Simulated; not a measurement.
# Sr2Br8La2, a composed functional: a self-consistent calculation at fixed positions

Program: an electronic-structure code (development build), plane waves with its own PAW datasets. The cell is a known structure type with other elements put in, then strained and with its atoms displaced. It was generated, and needn't be a real material.

## Input

Lengths are in Å, energies in eV and positions fractional. Keys for the starting density, mixing and convergence are left out.

```yaml
crystal:
  lattice:
    - [-1.505898, 0.113686, 7.680081]
    - [6.571896, 0.070483, -0.034811]
    - [2.603509, 6.860815, 3.936196]
  atoms:
    - { symbol: Sr, position: [0.348317, 0.604542, 0.277204] }
    - { symbol: Sr, position: [0.632241, 0.377047, 0.731696] }
    - { symbol: Br, position: [0.373132, 0.636316, 0.874091] }
    - { symbol: Br, position: [0.770263, 0.000616, 0.866] }
    - { symbol: Br, position: [0.641393, 0.374754, 0.117082] }
    - { symbol: Br, position: [0.2348, 0.004753, 0.136396] }
    - { symbol: Br, position: [0.9498, 0.36297, 0.345972] }
    - { symbol: Br, position: [0.698016, 0.800325, 0.358576] }
    - { symbol: Br, position: [0.059616, 0.650764, 0.648623] }
    - { symbol: Br, position: [0.302604, 0.204977, 0.652668] }
    - { symbol: La, position: [0.998707, 0.762415, 0.994024] }
    - { symbol: La, position: [0.978226, 0.244983, 0.018343] }
kpoints:
  mp_grid: { grid: [3, 3, 3], shift: [0.5, 0.0, 0.5] }
magnetization:
  spin_polarized: false
scf:
  occupations: { method: fermi_dirac }
  lower_state_search: "off"
hamiltonian:
  pseudopotentials: { kind: paw }
  xc: { exchange: { rpw86: 0.5, pbe: 0.5 }, correlation: pbe }
total_charge: -1
basis:
  ecutwfc: 420
```

## Result

- Free energy: -42098.8622 eV per cell, -3508.2385 eV per atom (its zero depends on the PAW datasets)
- Energy extrapolated to zero smearing: -42098.7445 eV per cell
- Valence electrons: 99
- k-points at the start of the run: 14
- Spin: not polarised

Electrons near each atom are the smooth valence density's integral over a sphere (radii in Å: Sr 1.40, Br 1.40, La 1.40). The spheres may overlap, only waves up to 11 Å⁻¹ are summed, and the values aren't ionic charges.

| Atom | Electrons |
|---|---|
| Sr 1 | 8.07 |
| Sr 2 | 8.07 |
| Br 3 | 6.20 |
| Br 4 | 6.23 |
| Br 5 | 6.25 |
| Br 6 | 6.20 |
| Br 7 | 6.21 |
| Br 8 | 6.19 |
| Br 9 | 6.18 |
| Br 10 | 6.20 |
| La 11 | 8.48 |
| La 12 | 8.48 |

Long-wave Fourier components of the smooth valence density, as its integral over the cell times exp(-iG·r), in electrons:

| h k l | d, Å | Re | Im |
|---|---|---|---|
| 1 0 1 | 6.770 | 6.93 | 0.03 |
| 0 0 1 | 6.765 | 17.5 | -0.30 |
| 1 0 0 | 6.577 | 7.90 | 0.65 |
| 0 1 1 | 5.878 | 10.8 | -0.01 |
| 0 1 0 | 5.755 | -10.6 | -0.34 |
| 1 -1 0 | 5.498 | -0.78 | 0.00 |
| 1 1 1 | 4.511 | 1.19 | -0.03 |
| 1 -1 1 | 4.268 | 8.82 | -0.08 |
| 1 -1 -1 | 4.264 | -8.56 | -1.13 |
| 1 0 2 | 3.946 | 7.23 | 0.79 |
| 2 0 1 | 3.834 | 10.7 | 3.03 |
| 1 0 -1 | 3.831 | 8.77 | 2.93 |
| 1 1 2 | 3.823 | -9.34 | -0.87 |
| 0 1 2 | 3.743 | -2.38 | 0.66 |

This state isn't known to be the ground state.
